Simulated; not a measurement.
# Zn2In4Se8, LDA: a self-consistent calculation at fixed positions

Program: an electronic-structure code (development build), plane waves with its own PAW datasets. The cell is a known structure type with other elements put in, then strained and with its atoms displaced. It was generated, and needn't be a real material.

## Input

Lengths are in Å, energies in eV and positions fractional. Keys for the starting density, mixing and convergence are left out.

```yaml
crystal:
  lattice:
    - [-0.213611, 5.459616, 5.356476]
    - [5.487829, -0.114302, 5.257167]
    - [5.562169, 5.434647, -0.188642]
  atoms:
    - { symbol: Zn, position: [0.016538, 0.990009, 0.971207] }
    - { symbol: Zn, position: [0.258993, 0.269035, 0.247869] }
    - { symbol: In, position: [0.621513, 0.623789, 0.645928] }
    - { symbol: In, position: [0.124304, 0.63719, 0.629683] }
    - { symbol: In, position: [0.594983, 0.629599, 0.111771] }
    - { symbol: In, position: [0.629825, 0.128714, 0.61144] }
    - { symbol: Se, position: [0.45392, 0.372398, 0.344812] }
    - { symbol: Se, position: [0.388382, 0.849467, 0.874466] }
    - { symbol: Se, position: [0.344753, 0.437217, 0.82041] }
    - { symbol: Se, position: [0.873315, 0.4458, 0.85638] }
    - { symbol: Se, position: [0.884244, 0.388825, 0.359042] }
    - { symbol: Se, position: [0.836816, 0.885031, 0.856512] }
    - { symbol: Se, position: [0.36466, 0.82369, 0.419692] }
    - { symbol: Se, position: [0.882968, 0.82954, 0.421824] }
kpoints:
  mp_grid: { grid: [3, 3, 3], shift: [0.5, 0.0, 0.0] }
magnetization:
  spin_polarized: false
scf:
  occupations: { method: methfessel_paxton, width: 0.0493 }
  lower_state_search: "off"
hamiltonian:
  pseudopotentials: { kind: paw }
  xc: lda
basis:
  ecutwfc: 420
```

## Result

- Free energy: -71388.6541 eV per cell, -5099.1896 eV per atom (its zero depends on the PAW datasets)
- Energy extrapolated to zero smearing: -71388.6541 eV per cell
- Valence electrons: 204
- k-points at the start of the run: 14
- Spin: not polarised

Electrons near each atom are the smooth valence density's integral over a sphere (radii in Å: Zn 1.40, In 1.40, Se 1.40). The spheres may overlap, only waves up to 11 Å⁻¹ are summed, and the values aren't ionic charges.

| Atom | Electrons |
|---|---|
| Zn 1 | 11.02 |
| Zn 2 | 11.08 |
| In 3 | 11.68 |
| In 4 | 12.05 |
| In 5 | 11.84 |
| In 6 | 11.55 |
| Se 7 | 15.40 |
| Se 8 | 15.22 |
| Se 9 | 15.27 |
| Se 10 | 15.24 |
| Se 11 | 15.00 |
| Se 12 | 15.16 |
| Se 13 | 15.21 |
| Se 14 | 15.13 |

Long-wave Fourier components of the smooth valence density, as the integral over the cell of the density times exp(-iG·r), in electrons:

| h k l | d, Å | Re | Im |
|---|---|---|---|
| 1 0 0 | 6.487 | -10.3 | 8.19 |
| 0 0 1 | 6.454 | -12.2 | 17.1 |
| 0 1 0 | 6.336 | -21.1 | 23.1 |
| 1 1 1 | 6.164 | -12.3 | -15.9 |
| 0 1 1 | 5.625 | -14.9 | 3.96 |
| 1 0 1 | 5.502 | -0.81 | 1.72 |
| 1 1 0 | 5.395 | 5.43 | 1.47 |
| 1 0 -1 | 4.000 | 15.4 | -5.79 |
| 1 -1 0 | 3.985 | 15.7 | 1.21 |
| 0 1 -1 | 3.886 | 27.4 | -3.23 |
| 1 1 2 | 3.884 | 21.6 | -7.56 |
| 2 1 1 | 3.819 | 21.7 | 8.61 |
| 1 2 1 | 3.795 | 21.9 | 5.36 |
| 1 -1 -1 | 3.442 | 30.1 | 23.5 |

This state isn't known to be the ground state.
